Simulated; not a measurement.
# Ir5Hf2, r2SCAN: a self-consistent calculation at fixed positions

Program: an electronic-structure code (development build), plane waves with its own PAW datasets. The cell is a crystal's, with a point defect. It was generated, and needn't be a real material.

## Input

Lengths are in Å, energies in eV and positions fractional. Keys for the starting density, mixing and convergence are left out.

```yaml
crystal:
  lattice:
    - [7.670273, -0.034069, 0.002173]
    - [-0.017034, 3.724413, 0.032346]
    - [0.001086, 0.032346, 3.852451]
  atoms:
    - { symbol: Ir, position: [0.998587, 0.507363, 0.494036] }
    - { symbol: Ir, position: [0.250388, 0.023733, 0.497736] }
    - { symbol: Ir, position: [0.756489, 0.96801, 0.490267] }
    - { symbol: Ir, position: [0.255125, 0.53183, 0.999232] }
    - { symbol: Ir, position: [0.739631, 0.513232, 0.007692] }
    - { symbol: Hf, position: [0.992367, 0.00174, 0.010323] }
    - { symbol: Hf, position: [0.504101, 0.985663, 0.010748] }
kpoints:
  mp_grid: { grid: [3, 5, 5], shift: [0.5, 0.5, 0.0] }
magnetization:
  spin_polarized: false
scf:
  occupations: { method: cold, width: 0.016 }
  lower_state_search: "off"
hamiltonian:
  pseudopotentials: { kind: paw }
  xc: r2scan
basis:
  ecutwfc: 500
```

## Result

- Free energy: -91212.4176 eV per cell, -13030.3454 eV per atom (its zero depends on the PAW datasets)
- Energy extrapolated to zero smearing: -91212.4177 eV per cell
- Valence electrons: 137
- k-points at the start of the run: 38
- Spin: not polarised

Electrons near each atom are the smooth valence density's integral over a sphere (radii in Å: Ir 1.40, Hf 1.40). The spheres may overlap, only waves up to 11 Å⁻¹ are summed, and the values aren't ionic charges.

| Atom | Electrons |
|---|---|
| Ir 1 | 16.50 |
| Ir 2 | 16.31 |
| Ir 3 | 16.47 |
| Ir 4 | 16.35 |
| Ir 5 | 16.46 |
| Hf 6 | 24.65 |
| Hf 7 | 24.36 |

Long-wave Fourier components of the smooth valence density, as its integral over the cell times exp(-iG·r), in electrons:

| h k l | d, Å | Re | Im |
|---|---|---|---|
| 1 0 0 | 7.670 | 14.6 | 1.88 |
| 0 0 1 | 3.852 | 27.8 | -4.58 |
| 2 0 0 | 3.835 | 3.60 | 1.36 |
| 0 1 0 | 3.724 | 27.3 | 6.10 |
| 1 0 1 | 3.443 | -11.5 | 0.91 |
| 1 0 -1 | 3.441 | -13.9 | 1.67 |
| 1 -1 0 | 3.362 | -6.76 | 2.41 |
| 1 1 0 | 3.338 | -11.9 | -0.40 |
| 2 0 1 | 2.719 | 23.3 | -2.23 |
| 2 0 -1 | 2.717 | 23.2 | 0.62 |
| 0 1 1 | 2.700 | 6.23 | 0.87 |
| 2 -1 0 | 2.684 | 23.2 | 3.18 |
| 2 1 0 | 2.660 | 22.9 | 0.65 |
| 0 1 -1 | 2.655 | 5.88 | 4.99 |

This state isn't known to be the ground state.
